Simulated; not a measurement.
# Pt3Ce3Mg3, a composed functional: a self-consistent calculation at fixed positions

Program: an electronic-structure code (development build), plane waves with its own PAW datasets. The cell is disordered. It was generated, and needn't be a real material.

## Input

Lengths are in Å, energies in eV and positions fractional. Keys for the starting density, mixing and convergence are left out.

```yaml
crystal:
  lattice:
    - [5.222001, -0.059808, -0.261709]
    - [-0.777615, 5.985674, 0.068153]
    - [-0.780256, 0.551129, 7.356219]
  atoms:
    - { symbol: Pt, position: [0.530653, 0.779295, 0.70326] }
    - { symbol: Ce, position: [0.375173, 0.729444, 0.233251] }
    - { symbol: Ce, position: [0.968121, 0.606224, 0.558965] }
    - { symbol: Ce, position: [0.436827, 0.208813, 0.463223] }
    - { symbol: Mg, position: [0.794209, 0.6217, 0.017113] }
    - { symbol: Mg, position: [0.881447, 0.053555, 0.283758] }
    - { symbol: Mg, position: [0.821136, 0.18755, 0.821351] }
    - { symbol: Pt, position: [0.26943, 0.011831, 0.873601] }
    - { symbol: Pt, position: [0.285804, 0.441291, 0.912187] }
kpoints:
  mp_grid: { grid: [4, 3, 3], shift: [0.5, 0.0, 0.0] }
magnetization:
  spin_polarized: false
scf:
  occupations: { method: methfessel_paxton, width: 0.0576 }
  lower_state_search: "off"
hamiltonian:
  pseudopotentials: { kind: paw }
  xc: { exchange: pbe, correlation: lda }
basis:
  ecutwfc: 420
```

## Result

- Free energy: -63578.5973 eV per cell, -7064.2886 eV per atom (its zero depends on the PAW datasets)
- Energy extrapolated to zero smearing: -63578.5969 eV per cell
- Valence electrons: 120
- k-points at the start of the run: 18
- Spin: not polarised

Electrons near each atom are the smooth valence density's integral over a sphere (radii in Å: Pt 1.40, Ce 1.40, Mg 1.40). The spheres may overlap, only waves up to 11 Å⁻¹ are summed, and the values aren't ionic charges.

| Atom | Electrons |
|---|---|
| Pt 1 | 17.04 |
| Ce 2 | 9.45 |
| Ce 3 | 9.40 |
| Ce 4 | 9.43 |
| Mg 5 | 8.97 |
| Mg 6 | 8.98 |
| Mg 7 | 9.04 |
| Pt 8 | 16.96 |
| Pt 9 | 16.98 |

Long-wave Fourier components of the smooth valence density, as its integral over the cell times exp(-iG·r), in electrons:

| h k l | d, Å | Re | Im |
|---|---|---|---|
| 0 0 1 | 7.305 | 14.0 | 25.9 |
| 0 1 0 | 5.958 | 3.32 | 9.57 |
| 1 0 0 | 5.123 | -13.0 | -12.3 |
| 0 1 1 | 4.805 | -5.82 | -2.83 |
| 1 0 -1 | 4.511 | -5.89 | -2.18 |
| 0 1 -1 | 4.450 | -3.81 | -2.65 |
| 1 -1 0 | 4.155 | 1.50 | 10.7 |
| 1 0 1 | 3.937 | 9.70 | -20.7 |
| 1 -1 -1 | 3.911 | 12.0 | 4.86 |
| 1 1 0 | 3.661 | -5.25 | -9.21 |
| 0 0 2 | 3.653 | -5.42 | 22.0 |
| 1 -1 1 | 3.372 | 5.27 | -2.60 |
| 1 1 -1 | 3.347 | -10.8 | 5.10 |
| 0 1 2 | 3.229 | 2.55 | 3.32 |

This state isn't known to be the ground state.
